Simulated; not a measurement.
# Cr4Sb8, r2SCAN: a self-consistent calculation at fixed positions

Program: an electronic-structure code (development build), plane waves with its own PAW datasets. The cell is a known structure type with other elements put in, at an estimated volume. It was generated, and needn't be a real material.

## Input

Lengths are in Å, energies in eV and positions fractional. Keys for the starting density, mixing and convergence are left out.

```yaml
crystal:
  lattice:
    - [0.0, 2.746012, 9.350819]
    - [0.0, -5.492024, 0.0]
    - [4.77312, 2.746012, 0.0]
  atoms:
    - { symbol: Cr, position: [0.25, 0.125, 0.0] }
    - { symbol: Cr, position: [0.75, 0.875, 0.0] }
    - { symbol: Cr, position: [0.25, 0.125, 0.5] }
    - { symbol: Cr, position: [0.75, 0.375, 0.5] }
    - { symbol: Sb, position: [0.834, 0.417, 0.0] }
    - { symbol: Sb, position: [0.166, 0.583, 0.0] }
    - { symbol: Sb, position: [0.666, 0.833, 0.5] }
    - { symbol: Sb, position: [0.334, 0.667, 0.5] }
    - { symbol: Sb, position: [0.0, 0.167, 0.334] }
    - { symbol: Sb, position: [0.0, 0.833, 0.666] }
    - { symbol: Sb, position: [0.5, 0.083, 0.166] }
    - { symbol: Sb, position: [0.5, 0.417, 0.834] }
kpoints:
  mp_grid: { grid: [2, 4, 4], shift: [0.5, 0.0, 0.0] }
magnetization:
  spin_polarized: false
scf:
  occupations: { method: fermi_dirac }
  lower_state_search: "off"
hamiltonian:
  pseudopotentials: { kind: paw }
  xc: r2scan
basis:
  ecutwfc: 500
```

## Result

- Free energy: -65518.4316 eV per cell, -5459.8693 eV per atom (its zero depends on the PAW datasets)
- Energy extrapolated to zero smearing: -65518.1603 eV per cell
- Valence electrons: 176
- k-points at the start of the run: 10
- Spin: not polarised

Electrons near each atom are the smooth valence density's integral over a sphere (radii in Å: Cr 1.40, Sb 1.40). The spheres may overlap, only waves up to 11 Å⁻¹ are summed, and the values aren't ionic charges.

| Atom | Electrons |
|---|---|
| Cr 1 | 13.34 |
| Cr 2 | 13.34 |
| Cr 3 | 13.34 |
| Cr 4 | 13.34 |
| Sb 5 | 13.11 |
| Sb 6 | 13.11 |
| Sb 7 | 13.11 |
| Sb 8 | 13.11 |
| Sb 9 | 13.12 |
| Sb 10 | 13.12 |
| Sb 11 | 13.12 |
| Sb 12 | 13.12 |

Long-wave Fourier components of the smooth valence density, as the integral over the cell of the density times exp(-iG·r), in electrons:

| h k l | d, Å | Re | Im |
|---|---|---|---|
| 2 0 0 | 4.675 | -23.0 | 0.00 |
| 0 1 0 | 4.613 | 7.88 | -7.88 |
| 0 1 -1 | 4.613 | 7.88 | 7.88 |
| 1 -1 0 | 4.613 | 7.88 | -7.88 |
| 1 -1 1 | 4.613 | 7.88 | 7.88 |
| 1 0 1 | 4.251 | 0.08 | 0.00 |
| 1 0 -1 | 4.251 | 0.08 | 0.00 |
| 1 1 0 | 3.783 | -4.90 | -4.90 |
| 1 1 -1 | 3.783 | -4.90 | 4.90 |
| 2 -1 0 | 3.783 | -4.90 | -4.90 |
| 2 -1 1 | 3.783 | -4.90 | 4.90 |
| 2 1 0 | 2.941 | 10.6 | -10.6 |
| 2 1 -1 | 2.941 | 10.6 | 10.6 |
| 3 -1 0 | 2.941 | 10.6 | -10.6 |

This state isn't known to be the ground state. Spin polarisation was switched off, and a magnetic state may lie much lower.
